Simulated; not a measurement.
# VCl2, PBE +U with spin-orbit coupling: a self-consistent calculation at fixed positions

Program: an electronic-structure code (development build), plane waves with its own PAW datasets. The cell is a known structure type with other elements put in, at an estimated volume. It was generated, and needn't be a real material.

## Input

Lengths are in Å, energies in eV and positions fractional. Keys for the starting density, mixing and convergence are left out.

```yaml
crystal:
  lattice:
    - [1.816816, 3.146814, 0.0]
    - [-1.816816, 3.146814, 0.0]
    - [0.0, -2.097876, 5.861831]
  atoms:
    - { symbol: V, position: [0.0, 0.0, 0.0], spin: 2, spin_axis: [0.0, -0.33696, 0.94152] }
    - { symbol: Cl, position: [0.58793, 0.58794, 0.7638] }
    - { symbol: Cl, position: [0.41207, 0.41206, 0.2362] }
kpoints:
  mp_grid: { grid: [6, 6, 3], shift: [0.0, 0.0, 0.5] }
magnetization:
  noncollinear: true
  spin_orbit: true
scf:
  occupations: { method: fermi_dirac }
hamiltonian:
  pseudopotentials: { kind: paw_fr }
  xc: pbe
  hubbard:
    projectors: all-electron-ortho-atomic
    sites: [{ species: V, l: d, u_eff: 5.63 }]
basis:
  ecutwfc: 420
```

## Result

- Free energy: -5073.1474 eV per cell, -1691.0491 eV per atom (its zero depends on the PAW datasets)
- Energy extrapolated to zero smearing: -5073.1474 eV per cell
- Valence electrons: 27
- k-points at the start of the run: 56
- Spin: spinor wavefunctions
- Total spin moment of the cell: about (0.0, -1.0, 2.8) μB

Electrons near each atom are the smooth valence density's integral over a sphere (radii in Å: V 1.40, Cl 1.28). The spheres may overlap, only waves up to 11 Å⁻¹ are summed, and the values aren't ionic charges. The spin moments are the program's own, under a smooth weight round each atom that overlaps its neighbours', so an atom can show some of a neighbour's spin and they needn't add up to the total.

| Atom | Electrons | Spin moment (x, y, z), μB |
|---|---|---|
| V 1 | 11.87 | 0.00, -0.82, 2.30 |
| Cl 2 | 6.31 | 0.00, -0.01, 0.04 |
| Cl 3 | 6.31 | 0.00, -0.01, 0.04 |

Eigenvalues of the Hubbard occupation matrices (spin and orbital together):

- V 1 3d: 0.02 0.02 0.02 0.10 0.10 0.14 0.14 0.99 0.99 0.99

Long-wave Fourier components of the smooth valence density, as the integral over the cell of the density times exp(-iG·r), in electrons:

| h k l | d, Å | Re | Im |
|---|---|---|---|
| 0 0 1 | 5.862 | 12.2 | 0.00 |
| 1 0 0 | 3.098 | 2.23 | 0.00 |
| 0 1 0 | 3.098 | 2.23 | 0.00 |
| 1 1 -1 | 3.098 | 2.23 | 0.00 |
| 1 0 -1 | 2.963 | 11.3 | 0.00 |
| 0 1 -1 | 2.963 | 11.3 | 0.00 |
| 1 1 0 | 2.963 | 11.3 | 0.00 |
| 0 0 2 | 2.931 | 1.55 | 0.00 |
| 1 0 1 | 2.559 | 4.11 | 0.00 |
| 0 1 1 | 2.559 | 4.11 | 0.00 |
| 1 1 -2 | 2.559 | 4.11 | 0.00 |
| 0 1 -2 | 2.345 | 11.0 | 0.00 |
| 1 0 -2 | 2.345 | 11.0 | 0.00 |
| 1 1 1 | 2.345 | 11.0 | 0.00 |

This state isn't known to be the ground state.
